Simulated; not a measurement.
# Ba2Na2O6B2, a composed functional: a self-consistent calculation at fixed positions

Program: an electronic-structure code (development build), plane waves with its own PAW datasets. The cell is a slab in vacuum. It was generated, and needn't be a real material.

## Input

Lengths are in Å, energies in eV and positions fractional. Keys for the starting density, mixing and convergence are left out.

```yaml
crystal:
  lattice:
    - [5.601002, 0.0, 0.0]
    - [0.913199, -6.278846, 0.0]
    - [0.0, 0.0, 14.723977]
  atoms:
    - { symbol: Ba, position: [0.739161, 0.268383, 0.057769] }
    - { symbol: Ba, position: [0.70475, 0.818, 0.272457] }
    - { symbol: Na, position: [0.25063, 0.034009, 0.16448] }
    - { symbol: Na, position: [0.222627, 0.487295, 0.16353] }
    - { symbol: O, position: [0.958105, 0.834667, 0.083926] }
    - { symbol: O, position: [0.50304, 0.23506, 0.228498] }
    - { symbol: O, position: [0.186729, 0.765879, 0.283424] }
    - { symbol: O, position: [0.924822, 0.338361, 0.229453] }
    - { symbol: O, position: [0.263952, 0.315892, 0.038169] }
    - { symbol: O, position: [0.513889, 0.724338, 0.108632] }
    - { symbol: B, position: [0.772601, 0.743919, 0.05875] }
    - { symbol: B, position: [0.71657, 0.294392, 0.283176] }
kpoints:
  mp_grid: { grid: [3, 3, 1], shift: [0.0, 0.0, 0.0] }
magnetization:
  spin_polarized: false
scf:
  occupations: { method: cold, width: 0.0877 }
  lower_state_search: "off"
hamiltonian:
  pseudopotentials: { kind: paw }
  xc: { exchange: b88, correlation: lyp }
basis:
  ecutwfc: 420
```

## Result

- Free energy: -18647.5113 eV per cell, -1553.9593 eV per atom (its zero depends on the PAW datasets)
- Energy extrapolated to zero smearing: -18647.5247 eV per cell
- Valence electrons: 80
- k-points at the start of the run: 5
- Spin: not polarised

Electrons near each atom are the smooth valence density's integral over a sphere (radii in Å: Ba 1.40, Na 1.40, O 0.95, B 1.15). The spheres may overlap, only waves up to 11 Å⁻¹ are summed, and the values aren't ionic charges.

| Atom | Electrons |
|---|---|
| Ba 1 | 7.34 |
| Ba 2 | 7.34 |
| Na 3 | 8.38 |
| Na 4 | 8.55 |
| O 5 | 5.78 |
| O 6 | 5.66 |
| O 7 | 5.42 |
| O 8 | 5.67 |
| O 9 | 5.45 |
| O 10 | 5.53 |
| B 11 | 3.74 |
| B 12 | 3.33 |

Long-wave Fourier components of the smooth valence density, as its integral over the cell times exp(-iG·r), in electrons:

| h k l | d, Å | Re | Im |
|---|---|---|---|
| 0 0 1 | 14.724 | 34.6 | -57.5 |
| 0 0 2 | 7.362 | -17.3 | -32.5 |
| 0 1 0 | 6.279 | -1.09 | -2.47 |
| 0 1 1 | 5.776 | -1.70 | -5.52 |
| 0 1 -1 | 5.776 | -2.70 | -5.01 |
| 1 0 0 | 5.543 | -0.24 | -5.20 |
| 1 0 1 | 5.187 | -5.01 | -3.39 |
| 1 0 -1 | 5.187 | 5.14 | -4.41 |
| 0 0 3 | 4.908 | -7.01 | -0.15 |
| 0 1 2 | 4.777 | -5.00 | -0.65 |
| 0 1 -2 | 4.777 | 1.78 | -3.66 |
| 1 1 0 | 4.488 | -2.04 | 4.69 |
| 1 0 2 | 4.428 | -7.47 | 4.19 |
| 1 0 -2 | 4.428 | 9.19 | 3.16 |

This state isn't known to be the ground state.
